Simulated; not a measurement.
# MoKRb2F6, a composed functional: a self-consistent calculation at fixed positions

Program: an electronic-structure code (development build), plane waves with its own PAW datasets. The cell is strained, with displaced atoms. It was generated, and needn't be a real material.

## Input

Lengths are in Å, energies in eV and positions fractional. Keys for the starting density, mixing and convergence are left out.

```yaml
crystal:
  lattice:
    - [0.042266, 4.489331, 4.437115]
    - [4.450894, 0.029212, 4.450169]
    - [4.430796, 4.482288, 0.04931]
  atoms:
    - { symbol: Mo, position: [0.004105, 0.996243, 0.999447] }
    - { symbol: K, position: [0.500916, 0.49648, 0.498427] }
    - { symbol: Rb, position: [0.250262, 0.252738, 0.252942] }
    - { symbol: Rb, position: [0.744624, 0.753278, 0.750323] }
    - { symbol: F, position: [0.771697, 0.222061, 0.232346] }
    - { symbol: F, position: [0.221912, 0.774908, 0.225758] }
    - { symbol: F, position: [0.221487, 0.773677, 0.77606] }
    - { symbol: F, position: [0.771629, 0.231541, 0.775479] }
    - { symbol: F, position: [0.226077, 0.224425, 0.775133] }
    - { symbol: F, position: [0.772863, 0.776583, 0.227676] }
kpoints:
  mp_grid: { grid: [4, 4, 4], shift: [0.0, 0.5, 0.0] }
magnetization:
  spin_polarized: false
scf:
  occupations: { method: methfessel_paxton, width: 0.0167 }
  lower_state_search: "off"
hamiltonian:
  pseudopotentials: { kind: paw }
  xc: { exchange: r2scan, correlation: pbe }
basis:
  ecutwfc: 500
```

## Result

- Free energy: -17932.6685 eV per cell, -1793.2668 eV per atom (its zero depends on the PAW datasets)
- Energy extrapolated to zero smearing: -17932.6684 eV per cell
- Valence electrons: 83
- k-points at the start of the run: 32
- Spin: not polarised

Electrons near each atom are the smooth valence density's integral over a sphere (radii in Å: Mo 1.40, K 1.40, Rb 1.40, F 0.96). The spheres may overlap, only waves up to 11 Å⁻¹ are summed, and the values aren't ionic charges.

| Atom | Electrons |
|---|---|
| Mo 1 | 13.12 |
| K 2 | 7.99 |
| Rb 3 | 7.46 |
| Rb 4 | 7.46 |
| F 5 | 6.78 |
| F 6 | 6.79 |
| F 7 | 6.79 |
| F 8 | 6.77 |
| F 9 | 6.79 |
| F 10 | 6.79 |

Long-wave Fourier components of the smooth valence density, as its integral over the cell times exp(-iG·r), in electrons:

| h k l | d, Å | Re | Im |
|---|---|---|---|
| 1 1 1 | 5.169 | 10.5 | -0.18 |
| 0 1 0 | 5.125 | 9.90 | 0.06 |
| 1 0 0 | 5.104 | 9.61 | -0.12 |
| 0 0 1 | 5.093 | 9.50 | -0.10 |
| 1 0 1 | 4.471 | 18.2 | -0.60 |
| 0 1 1 | 4.419 | 18.2 | 0.53 |
| 1 1 0 | 4.418 | 18.3 | 0.56 |
| 2 1 1 | 3.156 | 12.1 | 0.16 |
| 1 1 2 | 3.151 | 12.0 | 0.11 |
| 1 2 1 | 3.147 | 12.0 | -0.21 |
| 1 -1 0 | 3.135 | 11.7 | -0.68 |
| 0 1 -1 | 3.130 | 11.6 | 0.71 |
| 1 0 -1 | 3.103 | 11.5 | -0.46 |
| 2 1 2 | 2.704 | 0.02 | -0.37 |

This state isn't known to be the ground state.
